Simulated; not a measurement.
# P2, PBE: a self-consistent calculation at fixed positions

Program: an electronic-structure code (development build), plane waves with its own PAW datasets. The system is an isolated atom, molecule or cluster in a periodic box.

## Input

Lengths are in Å, energies in eV and positions fractional. Keys for the starting density, mixing and convergence are left out.

```yaml
crystal:
  lattice:
    - [12.43354, 0.0, 0.0]
    - [0.0, 12.43354, 0.0]
    - [0.0, 0.0, 12.43354]
  atoms:
    - { symbol: P, position: [0.5, 0.5, 0.420490564], spin: 2.0 }
    - { symbol: P, position: [0.5, 0.5, 0.579509436], spin: 0.0 }
kpoints:
  mp_grid: { grid: [1, 1, 1], shift: [0.0, 0.0, 0.0] }
magnetization:
  spin_polarized: true
scf:
  occupations: { method: fermi_dirac }
hamiltonian:
  pseudopotentials: { kind: paw }
  xc: pbe
basis:
  ecutwfc: 420
```

## Result

- Free energy: -1509.5744 eV per cell, -754.7872 eV per atom (its zero depends on the PAW datasets)
- Energy extrapolated to zero smearing: -1509.5744 eV per cell
- Valence electrons: 10
- k-points at the start of the run: 1
- Spin: collinear, with every site's spin moment under 0.01 μB

Electrons near each atom are the smooth valence density's integral over a sphere (radii in Å: P 1.39). The spheres may overlap, only waves up to 11 Å⁻¹ are summed, and the values aren't ionic charges.

| Atom | Electrons |
|---|---|
| P 1 | 4.37 |
| P 2 | 4.37 |

Long-wave Fourier components of the smooth valence density, as its integral over the cell times exp(-iG·r), in electrons:

| h k l | d, Å | Re | Im |
|---|---|---|---|
| 0 0 1 | 12.434 | -8.26 | 0.00 |
| 0 1 0 | 12.434 | -9.38 | 0.00 |
| 1 0 0 | 12.434 | -9.38 | 0.00 |
| 0 1 1 | 8.792 | 7.75 | 0.00 |
| 0 1 -1 | 8.792 | 7.75 | 0.00 |
| 1 0 1 | 8.792 | 7.75 | 0.00 |
| 1 0 -1 | 8.792 | 7.75 | 0.00 |
| 1 1 0 | 8.792 | 8.80 | 0.00 |
| 1 -1 0 | 8.792 | 8.80 | 0.00 |
| 1 1 1 | 7.178 | -7.28 | 0.00 |
| 1 1 -1 | 7.178 | -7.28 | 0.00 |
| 1 -1 1 | 7.178 | -7.28 | 0.00 |
| 1 -1 -1 | 7.178 | -7.28 | 0.00 |
| 0 0 2 | 6.217 | 4.33 | 0.00 |

This state isn't known to be the ground state.
